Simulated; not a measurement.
# PbO3Fe, PBEsol with spin-orbit coupling: a self-consistent calculation at fixed positions

Program: an electronic-structure code (development build), plane waves with its own PAW datasets. The cell is a known structure type with other elements put in, at an estimated volume. It was generated, and needn't be a real material.

## Input

Lengths are in Å, energies in eV and positions fractional. Keys for the starting density, mixing and convergence are left out.

```yaml
crystal:
  lattice:
    - [2.86627853, 2.86968492, 0.0]
    - [2.86627853, -2.86968492, 0.0]
    - [0.0, 0.0, -4.0234961]
  atoms:
    - { symbol: Pb, position: [0.0, 0.0, 0.0] }
    - { symbol: O, position: [0.482, 0.038, 0.5] }
    - { symbol: O, position: [0.962, 0.518, 0.5] }
    - { symbol: O, position: [0.48, 0.52, 0.0] }
    - { symbol: Fe, position: [0.469, 0.531, 0.5], spin: 4, spin_axis: [0.70669, 0.70753, 0.0] }
kpoints:
  mp_grid: { grid: [5, 5, 5], shift: [0.0, 0.0, 0.5] }
magnetization:
  noncollinear: true
  spin_orbit: true
scf:
  occupations: { method: fermi_dirac }
hamiltonian:
  pseudopotentials: { kind: paw_fr }
  xc: pbesol
basis:
  ecutwfc: 420
```

## Result

- Free energy: -17921.4578 eV per cell, -3584.2916 eV per atom (its zero depends on the PAW datasets)
- Energy extrapolated to zero smearing: -17921.4299 eV per cell
- Valence electrons: 48
- k-points at the start of the run: 65
- Spin: spinor wavefunctions
- Total spin moment of the cell: about (2.7, 2.7, 0.0) μB

Electrons near each atom are the smooth valence density's integral over a sphere (radii in Å: Pb 1.40, O 0.95, Fe 1.40). The spheres may overlap, only waves up to 11 Å⁻¹ are summed, and the values aren't ionic charges. The spin moments are the program's own, under a smooth weight round each atom that overlaps its neighbours', so an atom can show some of a neighbour's spin and they needn't add up to the total.

| Atom | Electrons | Spin moment (x, y, z), μB |
|---|---|---|
| Pb 1 | 11.73 | 0.01, 0.01, 0.00 |
| O 2 | 5.51 | 0.26, 0.26, 0.00 |
| O 3 | 5.51 | 0.26, 0.26, 0.00 |
| O 4 | 5.52 | 0.27, 0.27, 0.00 |
| Fe 5 | 15.81 | 2.13, 2.14, 0.00 |

Long-wave Fourier components of the smooth valence density, as its integral over the cell times exp(-iG·r), in electrons:

| h k l | d, Å | Re | Im |
|---|---|---|---|
| 0 1 0 | 4.056 | -8.26 | 2.47 |
| 1 0 0 | 4.056 | -8.26 | -2.47 |
| 0 0 1 | 4.024 | -8.42 | 0.00 |
| 1 -1 0 | 2.870 | 13.2 | 2.24 |
| 1 1 0 | 2.866 | 13.7 | 0.00 |
| 0 1 1 | 2.856 | 13.5 | -1.03 |
| 0 1 -1 | 2.856 | 13.5 | -1.03 |
| 1 0 1 | 2.856 | 13.5 | 1.03 |
| 1 0 -1 | 2.856 | 13.5 | 1.03 |
| 1 -1 1 | 2.336 | 6.91 | -0.24 |
| 1 -1 -1 | 2.336 | 6.91 | -0.24 |
| 1 1 1 | 2.334 | 6.69 | 0.00 |
| 1 1 -1 | 2.334 | 6.69 | 0.00 |
| 0 2 0 | 2.028 | 20.7 | -6.02 |

This state isn't known to be the ground state.
